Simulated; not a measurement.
# V2, r2SCAN: a self-consistent calculation at fixed positions

Program: an electronic-structure code (development build), plane waves with its own PAW datasets. The cell is a known structure type with other elements put in, at an estimated volume. It was generated, and needn't be a real material.

## Input

Lengths are in Å, energies in eV and positions fractional. Keys for the starting density, mixing and convergence are left out.

```yaml
crystal:
  lattice:
    - [1.95731, 3.91462, 1.95731]
    - [1.95731, 0.0, 1.95731]
    - [-1.95731, 0.0, 1.95731]
  atoms:
    - { symbol: V, position: [0.0, 0.0, 0.0], spin: 2.0 }
    - { symbol: V, position: [0.5, 0.0, 0.5], spin: -2.0 }
kpoints:
  mp_grid: { grid: [5, 8, 6], shift: [0.0, 0.0, 0.0] }
magnetization:
  spin_polarized: true
scf:
  occupations: { method: cold, width: 0.0361 }
hamiltonian:
  pseudopotentials: { kind: paw }
  xc: r2scan
basis:
  ecutwfc: 500
```

## Result

- Free energy: -5833.5637 eV per cell, -2916.7818 eV per atom (its zero depends on the PAW datasets)
- Energy extrapolated to zero smearing: -5833.5637 eV per cell
- Valence electrons: 26
- k-points at the start of the run: 84
- Spin: collinear
- Total spin moment of the cell: about 0.0 μB

Electrons near each atom are the smooth valence density's integral over a sphere (radii in Å: V 1.40). The spheres may overlap, only waves up to 11 Å⁻¹ are summed, and the values aren't ionic charges. The spin moments are the program's own, from other spheres that don't overlap.

| Atom | Electrons | Spin moment, μB |
|---|---|---|
| V 1 | 12.23 | 1.10 |
| V 2 | 12.23 | -1.10 |

Long-wave Fourier components of the smooth valence density, as its integral over the cell times exp(-iG·r), in electrons:

| h k l | d, Å | Re | Im |
|---|---|---|---|
| 0 1 0 | 2.260 | 12.9 | 0.00 |
| 1 0 1 | 2.260 | 12.9 | 0.00 |
| 1 0 -1 | 2.260 | 12.9 | 0.00 |
| 2 1 0 | 2.260 | 12.9 | 0.00 |
| 1 1 1 | 1.957 | 11.0 | 0.00 |
| 1 1 -1 | 1.957 | 11.0 | 0.00 |
| 2 0 0 | 1.957 | 10.9 | 0.00 |
| 0 0 2 | 1.384 | 6.50 | 0.00 |
| 1 -1 1 | 1.384 | 6.48 | 0.00 |
| 1 -1 -1 | 1.384 | 6.48 | 0.00 |
| 2 2 0 | 1.384 | 6.49 | 0.00 |
| 3 1 1 | 1.384 | 6.47 | 0.00 |
| 3 1 -1 | 1.384 | 6.47 | 0.00 |
| 0 1 2 | 1.180 | 4.24 | 0.00 |

This state isn't known to be the ground state.
